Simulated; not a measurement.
# IrMn3N, PBE: a self-consistent calculation at fixed positions

Program: an electronic-structure code (development build), plane waves with its own PAW datasets. The cell matches entry 1009040 of the Crystallography Open Database, at 0.995 times its volume per atom.

## Input

Lengths are in Å, energies in eV and positions fractional. Keys for the starting density, mixing and convergence are left out.

```yaml
crystal:
  lattice:
    - [3.906081, 0.0, 0.0]
    - [0.0, 3.906081, 0.0]
    - [0.0, 0.0, 3.906081]
  atoms:
    - { symbol: Ir, position: [0.0, 0.0, 0.0] }
    - { symbol: Mn, position: [0.0, 0.5, 0.5] }
    - { symbol: Mn, position: [0.5, 0.0, 0.5] }
    - { symbol: Mn, position: [0.5, 0.5, 0.0] }
    - { symbol: "N", position: [0.5, 0.5, 0.5] }
kpoints:
  mp_grid: { grid: [5, 5, 5], shift: [0.5, 0.5, 0.5] }
magnetization:
  spin_polarized: false
scf:
  occupations: { method: fermi_dirac }
  lower_state_search: "off"
hamiltonian:
  pseudopotentials: { kind: paw }
  xc: pbe
basis:
  ecutwfc: 420
```

## Result

- Free energy: -24016.0835 eV per cell, -4803.2167 eV per atom (its zero depends on the PAW datasets)
- Energy extrapolated to zero smearing: -24015.9561 eV per cell
- Valence electrons: 67
- k-points at the start of the run: 10
- Spin: not polarised

Electrons near each atom are the smooth valence density's integral over a sphere (radii in Å: Ir 1.40, Mn 1.40, N 1.02). The spheres may overlap, only waves up to 11 Å⁻¹ are summed, and the values aren't ionic charges.

| Atom | Electrons |
|---|---|
| Ir 1 | 15.85 |
| Mn 2 | 15.00 |
| Mn 3 | 15.00 |
| Mn 4 | 15.00 |
| N 5 | 5.15 |

Long-wave Fourier components of the smooth valence density, as its integral over the cell times exp(-iG·r), in electrons:

| h k l | d, Å | Re | Im |
|---|---|---|---|
| 0 0 1 | 3.906 | -3.50 | 0.00 |
| 0 1 0 | 3.906 | -3.50 | 0.00 |
| 1 0 0 | 3.906 | -3.50 | 0.00 |
| 0 1 1 | 2.762 | 2.29 | 0.00 |
| 0 1 -1 | 2.762 | 2.29 | 0.00 |
| 1 0 1 | 2.762 | 2.29 | 0.00 |
| 1 0 -1 | 2.762 | 2.29 | 0.00 |
| 1 1 0 | 2.762 | 2.29 | 0.00 |
| 1 -1 0 | 2.762 | 2.29 | 0.00 |
| 1 1 1 | 2.255 | 29.5 | 0.00 |
| 1 1 -1 | 2.255 | 29.5 | 0.00 |
| 1 -1 1 | 2.255 | 29.5 | 0.00 |
| 1 -1 -1 | 2.255 | 29.5 | 0.00 |
| 0 0 2 | 1.953 | 29.2 | 0.00 |

This state isn't known to be the ground state.
